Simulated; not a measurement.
# Li2Br12ClYCs4, PBE: a self-consistent calculation at fixed positions

Program: an electronic-structure code (development build), plane waves with its own PAW datasets. The cell is a crystal's, with a point defect. It was generated, and needn't be a real material.

## Input

Lengths are in Å, energies in eV and positions fractional. Keys for the starting density, mixing and convergence are left out.

```yaml
crystal:
  lattice:
    - [-5.559846, 11.204124, 5.603619]
    - [5.613613, 0.023418, 5.61055]
    - [5.598577, 5.6022, 0.038454]
  atoms:
    - { symbol: Li, position: [0.249003, 0.729287, 0.496643] }
    - { symbol: Li, position: [0.762376, 0.248118, 0.483241] }
    - { symbol: Br, position: [0.368139, 0.616313, 0.249199] }
    - { symbol: Br, position: [0.880678, 0.124745, 0.267292] }
    - { symbol: Br, position: [0.117437, 0.883826, 0.207854] }
    - { symbol: Br, position: [0.635795, 0.395109, 0.238682] }
    - { symbol: Br, position: [0.121155, 0.87273, 0.754173] }
    - { symbol: Br, position: [0.624201, 0.357337, 0.761329] }
    - { symbol: Br, position: [0.366484, 0.627438, 0.763331] }
    - { symbol: Br, position: [0.858866, 0.122073, 0.751676] }
    - { symbol: Br, position: [0.116701, 0.350797, 0.769062] }
    - { symbol: Br, position: [0.623345, 0.89717, 0.735079] }
    - { symbol: Br, position: [0.367856, 0.122203, 0.250684] }
    - { symbol: Br, position: [0.871047, 0.629307, 0.26971] }
    - { symbol: Cl, position: [3.0e-06, 0.991028, 0.013422] }
    - { symbol: "Y", position: [0.502417, 0.506015, 0.997093] }
    - { symbol: Cs, position: [0.124822, 0.403533, 0.209416] }
    - { symbol: Cs, position: [0.614209, 0.851406, 0.277054] }
    - { symbol: Cs, position: [0.378667, 0.133034, 0.747248] }
    - { symbol: Cs, position: [0.866283, 0.621362, 0.753888] }
kpoints:
  mp_grid: { grid: [2, 3, 3], shift: [0.0, 0.0, 0.0] }
magnetization:
  spin_polarized: false
scf:
  occupations: { method: methfessel_paxton, width: 0.0905 }
  lower_state_search: "off"
hamiltonian:
  pseudopotentials: { kind: paw }
  xc: pbe
basis:
  ecutwfc: 420
```

## Result

- Free energy: -61444.6576 eV per cell, -3072.2329 eV per atom (its zero depends on the PAW datasets)
- Energy extrapolated to zero smearing: -61444.6596 eV per cell
- Valence electrons: 144
- k-points at the start of the run: 10
- Spin: not polarised

Electrons near each atom are the smooth valence density's integral over a sphere (radii in Å: Li 1.40, Br 1.40, Cl 1.28, Y 1.40, Cs 1.40). The spheres may overlap, only waves up to 11 Å⁻¹ are summed, and the values aren't ionic charges.

| Atom | Electrons |
|---|---|
| Li 1 | 2.38 |
| Li 2 | 2.57 |
| Br 3 | 6.12 |
| Br 4 | 6.00 |
| Br 5 | 5.97 |
| Br 6 | 6.10 |
| Br 7 | 5.97 |
| Br 8 | 6.09 |
| Br 9 | 6.10 |
| Br 10 | 5.96 |
| Br 11 | 5.97 |
| Br 12 | 6.09 |
| Br 13 | 6.08 |
| Br 14 | 5.96 |
| Cl 15 | 5.97 |
| Y 16 | 8.72 |
| Cs 17 | 6.68 |
| Cs 18 | 6.67 |
| Cs 19 | 6.67 |
| Cs 20 | 6.67 |

Long-wave Fourier components of the smooth valence density, as its integral over the cell times exp(-iG·r), in electrons:

| h k l | d, Å | Re | Im |
|---|---|---|---|
| 1 0 0 | 12.902 | -3.18 | 0.85 |
| 0 1 1 | 6.766 | -2.38 | 1.65 |
| 0 1 0 | 6.743 | -3.77 | 0.62 |
| 1 0 1 | 6.736 | -1.32 | -5.64 |
| 1 1 1 | 6.492 | 9.44 | -0.53 |
| 1 -1 0 | 6.456 | 9.46 | 0.33 |
| 2 0 0 | 6.451 | 8.43 | 0.14 |
| 0 0 1 | 6.433 | 12.2 | 0.00 |
| 2 0 1 | 5.596 | 16.1 | -5.19 |
| 1 -1 -1 | 5.593 | 15.0 | 0.53 |
| 1 1 0 | 5.589 | 15.6 | 0.00 |
| 2 1 1 | 5.155 | -0.50 | -2.66 |
| 2 -1 0 | 5.129 | -1.15 | -0.83 |
| 1 0 -1 | 5.109 | -0.04 | -2.64 |

This state isn't known to be the ground state.
